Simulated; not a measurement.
# P2Ir2Sr, PBE0: a self-consistent calculation at fixed positions

Program: an electronic-structure code (development build), plane waves with its own PAW datasets. The cell is a known structure type with other elements put in, at an estimated volume. It was generated, and needn't be a real material.

## Input

Lengths are in Å, energies in eV and positions fractional. Keys for the starting density, mixing and convergence are left out.

```yaml
crystal:
  lattice:
    - [0.0, 3.882982, 0.0]
    - [3.882982, 0.0, 0.0]
    - [1.941491, 1.941491, -6.185611]
  atoms:
    - { symbol: P, position: [0.3523, 0.3523, 0.2954] }
    - { symbol: P, position: [0.6477, 0.6477, 0.7046] }
    - { symbol: Ir, position: [0.75, 0.25, 0.5] }
    - { symbol: Ir, position: [0.25, 0.75, 0.5] }
    - { symbol: Sr, position: [0.0, 0.0, 0.0] }
kpoints:
  mp_grid: { grid: [3, 3, 2], shift: [0, 0, 0] }
magnetization:
  spin_polarized: false
scf:
  occupations: { method: fermi_dirac }
hamiltonian:
  pseudopotentials: { kind: paw }
  xc: pbe0
basis:
  ecutwfc: 420
```

## Result

The hybrid ran on the mesh above. Its free energy and density were then corrected to a 5×5×3 mesh, by adding the change that a PBE run showed between the two meshes.

- Free energy: -28932.2501 eV per cell, -5786.4500 eV per atom (its zero depends on the PAW datasets)
- Valence electrons: 54
- k-points at the start of the run: 8
- Spin: not polarised

Electrons near each atom are the smooth valence density's integral over a sphere (radii in Å: P 1.39, Ir 1.40, Sr 1.40). The spheres may overlap, only waves up to 11 Å⁻¹ are summed, and the values aren't ionic charges.

| Atom | Electrons |
|---|---|
| P 1 | 5.31 |
| P 2 | 5.31 |
| Ir 3 | 16.50 |
| Ir 4 | 16.50 |
| Sr 5 | 8.01 |

Long-wave Fourier components of the smooth valence density, as the integral over the cell of the density times exp(-iG·r), in electrons:

| h k l | d, Å | Re | Im |
|---|---|---|---|
| 0 0 1 | 6.186 | -23.9 | 0.00 |
| 0 1 0 | 3.705 | 2.61 | 0.00 |
| 0 1 1 | 3.705 | 2.61 | 0.00 |
| 1 0 0 | 3.705 | 2.61 | 0.00 |
| 1 0 1 | 3.705 | 2.61 | 0.00 |
| 0 0 2 | 3.093 | 21.9 | 0.00 |
| 0 1 2 | 2.827 | 7.02 | 0.00 |
| 0 1 -1 | 2.827 | 7.03 | 0.00 |
| 1 0 2 | 2.827 | 7.02 | 0.00 |
| 1 0 -1 | 2.827 | 7.03 | 0.00 |
| 1 1 1 | 2.746 | -11.2 | 0.00 |
| 1 -1 0 | 2.746 | -11.2 | 0.00 |
| 1 1 0 | 2.510 | 19.3 | 0.00 |
| 1 1 2 | 2.510 | 19.3 | 0.00 |

This state isn't known to be the ground state.
